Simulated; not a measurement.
# SnMnNi2, PBE: a self-consistent calculation at fixed positions

Program: an electronic-structure code (development build), plane waves with its own PAW datasets. The cell matches entry 1537755 of the Crystallography Open Database, at 1.023 times its volume per atom.

## Input

Lengths are in Å, energies in eV and positions fractional. Keys for the starting density, mixing and convergence are left out.

```yaml
crystal:
  lattice:
    - [0.0, 3.053189, 3.053189]
    - [3.053189, 0.0, 3.053189]
    - [3.053189, 3.053189, 0.0]
  atoms:
    - { symbol: Sn, position: [0.5, 0.5, 0.5] }
    - { symbol: Mn, position: [0.0, 0.0, 0.0] }
    - { symbol: Ni, position: [0.25, 0.25, 0.25] }
    - { symbol: Ni, position: [0.75, 0.75, 0.75] }
kpoints:
  mp_grid: { grid: [5, 5, 5], shift: [0.0, 0.0, 0.0] }
magnetization:
  spin_polarized: false
scf:
  occupations: { method: fermi_dirac }
  lower_state_search: "off"
hamiltonian:
  pseudopotentials: { kind: paw }
  xc: pbe
basis:
  ecutwfc: 420
```

## Result

- Free energy: -21601.7097 eV per cell, -5400.4274 eV per atom (its zero depends on the PAW datasets)
- Energy extrapolated to zero smearing: -21601.5505 eV per cell
- Valence electrons: 65
- k-points at the start of the run: 10
- Spin: not polarised

Electrons near each atom are the smooth valence density's integral over a sphere (radii in Å: Sn 1.40, Mn 1.40, Ni 1.38). The spheres may overlap, only waves up to 11 Å⁻¹ are summed, and the values aren't ionic charges.

| Atom | Electrons |
|---|---|
| Sn 1 | 12.51 |
| Mn 2 | 14.44 |
| Ni 3 | 17.66 |
| Ni 4 | 17.66 |

Long-wave Fourier components of the smooth valence density, as its integral over the cell times exp(-iG·r), in electrons:

| h k l | d, Å | Re | Im |
|---|---|---|---|
| 0 0 1 | 3.526 | 2.14 | 0.00 |
| 0 1 0 | 3.526 | 2.14 | 0.00 |
| 1 0 0 | 3.526 | 2.14 | 0.00 |
| 1 1 1 | 3.526 | 2.14 | 0.00 |
| 0 1 1 | 3.053 | -8.72 | 0.00 |
| 1 0 1 | 3.053 | -8.72 | 0.00 |
| 1 1 0 | 3.053 | -8.72 | 0.00 |
| 0 1 -1 | 2.159 | 36.0 | 0.00 |
| 1 0 -1 | 2.159 | 36.0 | 0.00 |
| 1 1 2 | 2.159 | 36.0 | 0.00 |
| 1 2 1 | 2.159 | 36.0 | 0.00 |
| 1 -1 0 | 2.159 | 36.0 | 0.00 |
| 2 1 1 | 2.159 | 36.0 | 0.00 |
| 0 1 2 | 1.841 | 2.19 | 0.00 |

This state isn't known to be the ground state.
